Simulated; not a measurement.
# S2Ir4, a composed functional: a self-consistent calculation at fixed positions

Program: an electronic-structure code (development build), plane waves with its own PAW datasets. The cell is a known structure type with other elements put in, then strained and with its atoms displaced. It was generated, and needn't be a real material.

## Input

Lengths are in Å, energies in eV and positions fractional. Keys for the starting density, mixing and convergence are left out.

```yaml
crystal:
  lattice:
    - [-0.000773, 3.547533, 3.546814]
    - [3.546984, -0.001075, 3.547115]
    - [3.546976, 3.547827, -0.001067]
  atoms:
    - { symbol: S, position: [0.977779, 0.992653, 0.011817] }
    - { symbol: S, position: [0.309362, 0.23584, 0.2143] }
    - { symbol: Ir, position: [0.64862, 0.599101, 0.644547] }
    - { symbol: Ir, position: [0.120517, 0.589915, 0.628249] }
    - { symbol: Ir, position: [0.610931, 0.647534, 0.12233] }
    - { symbol: Ir, position: [0.618355, 0.07165, 0.670136] }
kpoints:
  mp_grid: { grid: [3, 3, 3], shift: [0, 0, 0] }
magnetization:
  spin_polarized: false
scf:
  occupations: { method: fermi_dirac }
hamiltonian:
  pseudopotentials: { kind: paw }
  xc:
    exchange: hjs_pbesol
    correlation: pbesol
    exx: { coeff: 0.259, omega: 0.274 }
basis:
  ecutwfc: 420
```

## Result

The hybrid ran on the mesh above. Its free energy and density were then corrected to a 5×5×5 mesh, by adding the change that a PBEsol run showed between the two meshes.

- Free energy: -49119.2928 eV per cell, -8186.5488 eV per atom (its zero depends on the PAW datasets)
- Valence electrons: 80
- k-points at the start of the run: 14
- Spin: not polarised

Electrons near each atom are the smooth valence density's integral over a sphere (radii in Å: S 1.32, Ir 1.40). The spheres may overlap, only waves up to 11 Å⁻¹ are summed, and the values aren't ionic charges.

| Atom | Electrons |
|---|---|
| S 1 | 5.03 |
| S 2 | 5.07 |
| Ir 3 | 16.57 |
| Ir 4 | 16.49 |
| Ir 5 | 16.64 |
| Ir 6 | 16.68 |

Long-wave Fourier components of the smooth valence density, as its integral over the cell times exp(-iG·r), in electrons:

| h k l | d, Å | Re | Im |
|---|---|---|---|
| 0 1 0 | 4.097 | -13.0 | 15.1 |
| 0 0 1 | 4.097 | -8.91 | 17.3 |
| 1 0 0 | 4.097 | -14.8 | 15.1 |
| 1 1 1 | 4.095 | -10.1 | -16.9 |
| 1 0 1 | 3.548 | -7.12 | 1.38 |
| 1 1 0 | 3.547 | -7.46 | 0.30 |
| 0 1 1 | 3.547 | 3.64 | -0.94 |
| 0 1 -1 | 2.509 | 4.39 | 0.74 |
| 1 -1 0 | 2.509 | 2.99 | 2.74 |
| 1 0 -1 | 2.509 | 2.57 | 0.86 |
| 1 1 2 | 2.508 | 3.25 | 2.51 |
| 2 1 1 | 2.508 | 3.52 | 1.28 |
| 1 2 1 | 2.508 | 3.16 | -1.43 |
| 1 -1 1 | 2.140 | 8.87 | -9.84 |

This state isn't known to be the ground state.
